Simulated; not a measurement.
# OH2, PBEsol: a self-consistent calculation at fixed positions

Program: an electronic-structure code (development build), plane waves with its own PAW datasets. The system is an isolated atom, molecule or cluster in a periodic box.

## Input

Lengths are in Å, energies in eV and positions fractional. Keys for the starting density, mixing and convergence are left out.

```yaml
crystal:
  lattice:
    - [8.472294, 0.0, 0.0]
    - [0.0, 8.369273, 0.0]
    - [0.0, 0.0, 9.196062]
  atoms:
    - { symbol: O, position: [0.539651808, 0.533985156, 0.504820559] }
    - { symbol: H, position: [0.53768018, 0.466014844, 0.424116919] }
    - { symbol: H, position: [0.460348192, 0.499573517, 0.575883081] }
kpoints:
  mp_grid: { grid: [1, 1, 1], shift: [0.0, 0.0, 0.0] }
magnetization:
  spin_polarized: false
scf:
  occupations: { method: gaussian, width: 0.0234 }
  lower_state_search: "off"
hamiltonian:
  pseudopotentials: { kind: paw }
  xc: pbesol
basis:
  ecutwfc: 420
```

## Result

- Free energy: -592.0892 eV per cell, -197.3631 eV per atom (its zero depends on the PAW datasets)
- Energy extrapolated to zero smearing: -592.0892 eV per cell
- Valence electrons: 8
- k-points at the start of the run: 1
- Spin: not polarised

Electrons near each atom are the smooth valence density's integral over a sphere (radii in Å: O 0.95, H 0.66). The spheres may overlap, only waves up to 11 Å⁻¹ are summed, and the values aren't ionic charges.

| Atom | Electrons |
|---|---|
| O 1 | 5.97 |
| H 2 | 1.13 |
| H 3 | 1.01 |

Long-wave Fourier components of the smooth valence density, as its integral over the cell times exp(-iG·r), in electrons:

| h k l | d, Å | Re | Im |
|---|---|---|---|
| 0 0 1 | 9.196 | -7.55 | 0.20 |
| 1 0 0 | 8.472 | -7.37 | 1.55 |
| 0 1 0 | 8.369 | -7.42 | 1.20 |
| 1 0 1 | 6.231 | 7.00 | -1.66 |
| 1 0 -1 | 6.231 | 6.91 | -1.31 |
| 0 1 1 | 6.190 | 6.94 | -1.35 |
| 0 1 -1 | 6.190 | 7.08 | -0.97 |
| 1 1 0 | 5.954 | 6.58 | -2.54 |
| 1 -1 0 | 5.954 | 7.11 | -0.33 |
| 1 1 1 | 4.998 | -6.19 | 2.60 |
| 1 1 -1 | 4.998 | -6.23 | 2.31 |
| 1 -1 1 | 4.998 | -6.84 | 0.49 |
| 1 -1 -1 | 4.998 | -6.62 | 0.12 |
| 0 0 2 | 4.598 | 6.36 | -0.34 |

This state isn't known to be the ground state.
